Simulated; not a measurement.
# Bi2B2, PBEsol with spin-orbit coupling: a self-consistent calculation at fixed positions

Program: an electronic-structure code (development build), plane waves with its own PAW datasets. The cell is a known structure type with other elements put in, at an estimated volume. It was generated, and needn't be a real material.

## Input

Lengths are in Å, energies in eV and positions fractional. Keys for the starting density, mixing and convergence are left out.

```yaml
crystal:
  lattice:
    - [2.682553, 2.552676, 0.0]
    - [2.682553, -2.552676, 0.0]
    - [0.871701, 0.0, -9.959611]
  atoms:
    - { symbol: Bi, position: [0.8018, 0.8018, 0.3518] }
    - { symbol: Bi, position: [0.1982, 0.1982, 0.6482] }
    - { symbol: B, position: [0.7311, 0.7311, 0.5971] }
    - { symbol: B, position: [0.2689, 0.2689, 0.4029] }
kpoints:
  mp_grid: { grid: [5, 5, 2], shift: [0.5, 0.5, 0.5] }
magnetization:
  noncollinear: true
  spin_orbit: true
scf:
  occupations: { method: fermi_dirac, width: 0.0101 }
hamiltonian:
  pseudopotentials: { kind: paw_fr }
  xc: pbesol
basis:
  ecutwfc: 420
```

## Result

- Free energy: -24865.4595 eV per cell, -6216.3649 eV per atom (its zero depends on the PAW datasets)
- Energy extrapolated to zero smearing: -24865.4584 eV per cell
- Valence electrons: 36
- k-points at the start of the run: 15
- Spin: spinor wavefunctions, with every site's spin moment under 0.01 μB

Electrons near each atom are the smooth valence density's integral over a sphere (radii in Å: Bi 1.40, B 1.15). The spheres may overlap, only waves up to 11 Å⁻¹ are summed, and the values aren't ionic charges.

| Atom | Electrons |
|---|---|
| Bi 1 | 12.90 |
| Bi 2 | 12.90 |
| B 3 | 2.36 |
| B 4 | 2.36 |

Long-wave Fourier components of the smooth valence density, as its integral over the cell times exp(-iG·r), in electrons:

| h k l | d, Å | Re | Im |
|---|---|---|---|
| 0 0 1 | 9.960 | -21.3 | 0.00 |
| 0 0 2 | 4.980 | -5.13 | 0.00 |
| 0 1 0 | 3.692 | 5.71 | 0.00 |
| 1 0 0 | 3.692 | 5.71 | 0.00 |
| 0 1 1 | 3.532 | 8.94 | 0.00 |
| 1 0 1 | 3.532 | 8.94 | 0.00 |
| 0 1 -1 | 3.396 | -14.9 | 0.00 |
| 1 0 -1 | 3.396 | -14.9 | 0.00 |
| 0 0 3 | 3.320 | 17.2 | 0.00 |
| 0 1 2 | 3.055 | -13.7 | 0.00 |
| 1 0 2 | 3.055 | -13.7 | 0.00 |
| 0 1 -2 | 2.884 | 10.0 | 0.00 |
| 1 0 -2 | 2.884 | 10.0 | 0.00 |
| 1 1 0 | 2.672 | -13.0 | 0.00 |

This state isn't known to be the ground state.
